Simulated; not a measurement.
# F4V2, BLYP +U: a self-consistent calculation at fixed positions

Program: an electronic-structure code (development build), plane waves with its own PAW datasets. The cell is a known structure type with other elements put in, at an estimated volume. It was generated, and needn't be a real material.

## Input

Lengths are in Å, energies in eV and positions fractional. Keys for the starting density, mixing and convergence are left out.

```yaml
crystal:
  lattice:
    - [4.90087, 0.0, 0.0]
    - [0.0, 4.90087, 0.0]
    - [0.0, 0.0, 3.338338]
  atoms:
    - { symbol: F, position: [0.3046, 0.3046, 0.0] }
    - { symbol: F, position: [0.1954, 0.8046, 0.5] }
    - { symbol: F, position: [0.6954, 0.6954, 0.0] }
    - { symbol: F, position: [0.8046, 0.1954, 0.5] }
    - { symbol: V, position: [0.0, 0.0, 0.0], spin: 2, spin_axis: [0.0, 0.0, 1.0] }
    - { symbol: V, position: [0.5, 0.5, 0.5], spin: -2, spin_axis: [0.0, 0.0, 1.0] }
kpoints:
  mp_grid: { grid: [4, 4, 5], shift: [0.5, 0.5, 0.0] }
magnetization:
  noncollinear: true
  spin_orbit: false
scf:
  occupations: { method: fermi_dirac }
hamiltonian:
  pseudopotentials: { kind: paw }
  xc: blyp
  hubbard:
    projectors: all-electron-ortho-atomic
    sites: [{ species: V, l: d, u_eff: 6.42 }]
basis:
  ecutwfc: 420
```

## Result

- Free energy: -9083.1987 eV per cell, -1513.8664 eV per atom (its zero depends on the PAW datasets)
- Energy extrapolated to zero smearing: -9083.1987 eV per cell
- Valence electrons: 54
- k-points at the start of the run: 9
- Spin: spinor wavefunctions
- Total spin moment of the cell: about (0.0, 0.0, 0.0) μB

Electrons near each atom are the smooth valence density's integral over a sphere (radii in Å: F 0.96, V 1.40). The spheres may overlap, only waves up to 11 Å⁻¹ are summed, and the values aren't ionic charges. The spin moments are the program's own, under a smooth weight round each atom that overlaps its neighbours', so an atom can show some of a neighbour's spin and they needn't add up to the total.

| Atom | Electrons | Spin moment (x, y, z), μB |
|---|---|---|
| F 1 | 6.76 | 0.00, 0.00, -0.06 |
| F 2 | 6.76 | 0.00, 0.00, 0.06 |
| F 3 | 6.76 | 0.00, 0.00, -0.06 |
| F 4 | 6.76 | 0.00, 0.00, 0.06 |
| V 5 | 11.96 | 0.00, 0.00, 2.46 |
| V 6 | 11.96 | 0.00, 0.00, -2.46 |

Eigenvalues of the Hubbard occupation matrices (spin and orbital together):

- V 5 3d: 0.02 0.02 0.02 0.07 0.08 0.08 0.09 1.00 1.00 1.00
- V 6 3d: 0.02 0.02 0.02 0.07 0.08 0.08 0.09 1.00 1.00 1.00

Long-wave Fourier components of the smooth valence density, as its integral over the cell times exp(-iG·r), in electrons:

| h k l | d, Å | Re | Im |
|---|---|---|---|
| 1 1 0 | 3.465 | 20.7 | 0.00 |
| 1 -1 0 | 3.465 | 20.7 | 0.00 |
| 0 1 1 | 2.759 | 8.68 | 0.00 |
| 0 1 -1 | 2.759 | 8.68 | 0.00 |
| 1 0 1 | 2.759 | 8.68 | 0.00 |
| 1 0 -1 | 2.759 | 8.68 | 0.00 |
| 0 2 0 | 2.450 | -0.58 | 0.00 |
| 2 0 0 | 2.450 | -0.58 | 0.00 |
| 1 1 1 | 2.404 | -16.9 | 0.00 |
| 1 1 -1 | 2.404 | -16.9 | 0.00 |
| 1 -1 1 | 2.404 | 16.9 | 0.00 |
| 1 -1 -1 | 2.404 | 16.9 | 0.00 |
| 1 2 0 | 2.192 | 10.5 | 0.00 |
| 1 -2 0 | 2.192 | -10.5 | 0.00 |

This state isn't known to be the ground state.
